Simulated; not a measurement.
# Pt8Dy4, a composed functional: a self-consistent calculation at fixed positions

Program: an electronic-structure code (development build), plane waves with its own PAW datasets. The cell is a known structure type with other elements put in, at an estimated volume. It was generated, and needn't be a real material.

## Input

Lengths are in Å, energies in eV and positions fractional. Keys for the starting density, mixing and convergence are left out.

```yaml
crystal:
  lattice:
    - [3.036242, 5.258924, 0.0]
    - [-3.036242, 5.258924, 0.0]
    - [0.0, 0.0, 9.817184]
  atoms:
    - { symbol: Pt, position: [0.833, 0.833, 0.25] }
    - { symbol: Pt, position: [0.167, 0.666, 0.75] }
    - { symbol: Pt, position: [0.334, 0.833, 0.25] }
    - { symbol: Pt, position: [0.167, 0.167, 0.75] }
    - { symbol: Pt, position: [0.833, 0.334, 0.25] }
    - { symbol: Pt, position: [0.666, 0.167, 0.75] }
    - { symbol: Pt, position: [0.0, 0.0, 0.0] }
    - { symbol: Pt, position: [0.0, 0.0, 0.5] }
    - { symbol: Dy, position: [0.3333, 0.3334, 0.063] }
    - { symbol: Dy, position: [0.6666, 0.6667, 0.563] }
    - { symbol: Dy, position: [0.3333, 0.3334, 0.437] }
    - { symbol: Dy, position: [0.6667, 0.6667, 0.937] }
kpoints:
  mp_grid: { grid: [4, 4, 2], shift: [0.0, 0.0, 0.5] }
magnetization:
  spin_polarized: false
scf:
  occupations: { method: gaussian, width: 0.2358 }
  lower_state_search: standard
hamiltonian:
  pseudopotentials: { kind: paw }
  xc: { exchange: r2scan, correlation: pbesol }
basis:
  ecutwfc: 500
```

## Result

- Free energy: -142906.1530 eV per cell, -11908.8461 eV per atom (its zero depends on the PAW datasets)
- Energy extrapolated to zero smearing: -142905.4438 eV per cell
- Valence electrons: 224
- k-points at the start of the run: 10
- Spin: not polarised

Electrons near each atom are the smooth valence density's integral over a sphere (radii in Å: Pt 1.40, Dy 1.40). The spheres may overlap, only waves up to 11 Å⁻¹ are summed, and the values aren't ionic charges.

| Atom | Electrons |
|---|---|
| Pt 1 | 16.70 |
| Pt 2 | 16.70 |
| Pt 3 | 16.70 |
| Pt 4 | 16.70 |
| Pt 5 | 16.70 |
| Pt 6 | 16.70 |
| Pt 7 | 16.71 |
| Pt 8 | 16.71 |
| Dy 9 | 17.61 |
| Dy 10 | 17.61 |
| Dy 11 | 17.61 |
| Dy 12 | 17.61 |

Long-wave Fourier components of the smooth valence density, as the integral over the cell of the density times exp(-iG·r), in electrons:

| h k l | d, Å | Re | Im |
|---|---|---|---|
| 0 1 0 | 5.259 | 12.2 | 0.01 |
| 1 0 0 | 5.259 | 12.3 | -0.01 |
| 1 1 0 | 5.259 | 12.3 | 0.01 |
| 0 0 2 | 4.909 | -13.9 | 0.00 |
| 0 1 1 | 4.636 | 4.19 | 0.01 |
| 0 1 -1 | 4.636 | -4.19 | -0.01 |
| 1 0 1 | 4.636 | 4.19 | 0.00 |
| 1 0 -1 | 4.636 | -4.18 | 0.01 |
| 1 1 1 | 4.636 | -4.19 | 0.00 |
| 1 1 -1 | 4.636 | 4.18 | 0.01 |
| 0 1 2 | 3.588 | -6.81 | 0.01 |
| 0 1 -2 | 3.588 | -6.81 | 0.01 |
| 1 0 2 | 3.588 | -6.81 | 0.00 |
| 1 0 -2 | 3.588 | -6.80 | -0.01 |

This state isn't known to be the ground state. Spin polarisation was switched off, and a magnetic state may lie much lower.
